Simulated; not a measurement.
# Cl8Pa2, a composed functional: a self-consistent calculation at fixed positions

Program: an electronic-structure code (development build), plane waves with its own PAW datasets. The cell is strained, with displaced atoms. It was generated, and needn't be a real material.

## Input

Lengths are in Å, energies in eV and positions fractional. Keys for the starting density, mixing and convergence are left out.

```yaml
crystal:
  lattice:
    - [-4.064619, 4.248892, 3.751652]
    - [4.167825, -4.154564, 3.761595]
    - [4.03059, 4.120536, -3.646027]
  atoms:
    - { symbol: Cl, position: [0.358765, 0.774006, 0.59942] }
    - { symbol: Cl, position: [0.780695, 0.694441, 0.37071] }
    - { symbol: Cl, position: [0.761928, 0.843256, 0.936192] }
    - { symbol: Cl, position: [0.776913, 0.352807, 0.092819] }
    - { symbol: Cl, position: [0.630078, 0.210575, 0.49235] }
    - { symbol: Cl, position: [0.271799, 0.71011, 0.022565] }
    - { symbol: Cl, position: [0.271099, 0.236968, 0.052141] }
    - { symbol: Cl, position: [0.183906, 0.280897, 0.523759] }
    - { symbol: Pa, position: [0.129423, 0.879676, 0.269686] }
    - { symbol: Pa, position: [0.826751, 0.095626, 0.714038] }
kpoints:
  mp_grid: { grid: [2, 2, 2], shift: [0, 0, 0] }
magnetization:
  spin_polarized: false
scf:
  occupations: { method: gaussian, width: 0.0479 }
hamiltonian:
  pseudopotentials: { kind: paw }
  xc:
    exchange: pbe
    correlation: pbe
    exx: { coeff: 0.175, omega: 0.263 }
basis:
  ecutwfc: 420
```

## Result

The hybrid ran on the mesh above. Its free energy and density were then corrected to a 3×3×3 mesh, by adding the change that a PBE run showed between the two meshes.

- Free energy: -35951.9460 eV per cell, -3595.1946 eV per atom (its zero depends on the PAW datasets)
- Valence electrons: 82
- k-points at the start of the run: 8
- Spin: not polarised

Electrons near each atom are the smooth valence density's integral over a sphere (radii in Å: Cl 1.28, Pa 1.40). The spheres may overlap, only waves up to 11 Å⁻¹ are summed, and the values aren't ionic charges.

| Atom | Electrons |
|---|---|
| Cl 1 | 6.25 |
| Cl 2 | 6.31 |
| Cl 3 | 6.32 |
| Cl 4 | 6.24 |
| Cl 5 | 6.45 |
| Cl 6 | 6.32 |
| Cl 7 | 6.21 |
| Cl 8 | 6.26 |
| Pa 9 | 9.64 |
| Pa 10 | 9.68 |

Long-wave Fourier components of the smooth valence density, as its integral over the cell times exp(-iG·r), in electrons:

| h k l | d, Å | Re | Im |
|---|---|---|---|
| 1 -1 0 | 5.881 | -1.19 | 1.57 |
| 0 0 1 | 5.830 | -1.89 | -4.11 |
| 1 0 0 | 5.660 | 6.26 | 1.46 |
| 0 1 0 | 5.615 | 12.2 | 0.96 |
| 0 1 -1 | 5.519 | -9.91 | -1.99 |
| 1 0 -1 | 5.461 | 10.2 | 3.30 |
| 1 -1 1 | 4.184 | -18.7 | -2.68 |
| 1 -1 -1 | 4.098 | 21.2 | 2.02 |
| 1 1 -1 | 3.755 | 4.34 | -0.88 |
| 1 0 1 | 3.376 | -3.46 | -4.04 |
| 2 -1 0 | 3.361 | 4.68 | -1.37 |
| 0 1 1 | 3.344 | 1.88 | 6.50 |
| 1 -2 1 | 3.334 | 2.67 | 4.59 |
| 1 -2 0 | 3.333 | -0.27 | 3.84 |

This state isn't known to be the ground state.
